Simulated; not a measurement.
# Tl3NbSe4, PBE: a self-consistent calculation at fixed positions

Program: an electronic-structure code (development build), plane waves with its own PAW datasets. The cell is a known structure type with other elements put in, then strained and with its atoms displaced. It was generated, and needn't be a real material.

## Input

Lengths are in Å, energies in eV and positions fractional. Keys for the starting density, mixing and convergence are left out.

```yaml
crystal:
  lattice:
    - [6.253835, 0.117018, -0.115266]
    - [0.117018, 6.159582, 0.029433]
    - [-0.115266, 0.029433, 6.356244]
  atoms:
    - { symbol: Tl, position: [0.021498, 0.535119, 0.528841] }
    - { symbol: Tl, position: [0.497077, 0.018648, 0.507517] }
    - { symbol: Tl, position: [0.494447, 0.528203, 0.962885] }
    - { symbol: Nb, position: [0.462982, 0.515393, 0.497798] }
    - { symbol: Se, position: [0.256606, 0.252705, 0.262361] }
    - { symbol: Se, position: [0.288354, 0.753599, 0.713442] }
    - { symbol: Se, position: [0.755046, 0.791539, 0.265122] }
    - { symbol: Se, position: [0.701287, 0.302127, 0.746234] }
kpoints:
  mp_grid: { grid: [3, 3, 3], shift: [0.5, 0.0, 0.5] }
magnetization:
  spin_polarized: true
scf:
  occupations: { method: cold, width: 0.0342 }
hamiltonian:
  pseudopotentials: { kind: paw }
  xc: pbe
basis:
  ecutwfc: 420
```

## Result

- Free energy: -60756.2910 eV per cell, -7594.5364 eV per atom (its zero depends on the PAW datasets)
- Energy extrapolated to zero smearing: -60756.2914 eV per cell
- Valence electrons: 116
- k-points at the start of the run: 14
- Spin: collinear
- Total spin moment of the cell: about 1.7 μB

Electrons near each atom are the smooth valence density's integral over a sphere (radii in Å: Tl 1.40, Nb 1.40, Se 1.40). The spheres may overlap, only waves up to 11 Å⁻¹ are summed, and the values aren't ionic charges. The spin moments are the program's own, from other spheres that don't overlap.

| Atom | Electrons | Spin moment, μB |
|---|---|---|
| Tl 1 | 11.49 | 0.02 |
| Tl 2 | 11.56 | 0.03 |
| Tl 3 | 11.60 | 0.00 |
| Nb 4 | 11.66 | 0.76 |
| Se 5 | 15.09 | 0.01 |
| Se 6 | 15.59 | 0.01 |
| Se 7 | 14.95 | 0.04 |
| Se 8 | 15.29 | 0.03 |

Long-wave Fourier components of the smooth valence density, as the integral over the cell of the density times exp(-iG·r), in electrons:

| h k l | d, Å | Re | Im |
|---|---|---|---|
| 0 0 1 | 6.353 | -28.2 | 4.49 |
| 1 0 0 | 6.247 | -29.6 | -4.82 |
| 0 1 0 | 6.156 | -22.2 | 4.33 |
| 1 0 -1 | 4.539 | 0.77 | 13.5 |
| 1 1 0 | 4.471 | 0.44 | 5.04 |
| 0 1 1 | 4.444 | -1.70 | -13.5 |
| 0 1 -1 | 4.398 | 1.26 | 7.27 |
| 1 0 1 | 4.375 | 1.14 | -2.07 |
| 1 -1 0 | 4.304 | 2.03 | 0.70 |
| 1 1 -1 | 3.689 | 7.64 | -53.1 |
| 1 1 1 | 3.624 | 22.0 | 41.6 |
| 1 -1 -1 | 3.619 | 10.2 | 45.4 |
| 1 -1 1 | 3.510 | 23.5 | -44.5 |
| 0 0 2 | 3.176 | -15.6 | -1.68 |

This state isn't known to be the ground state.
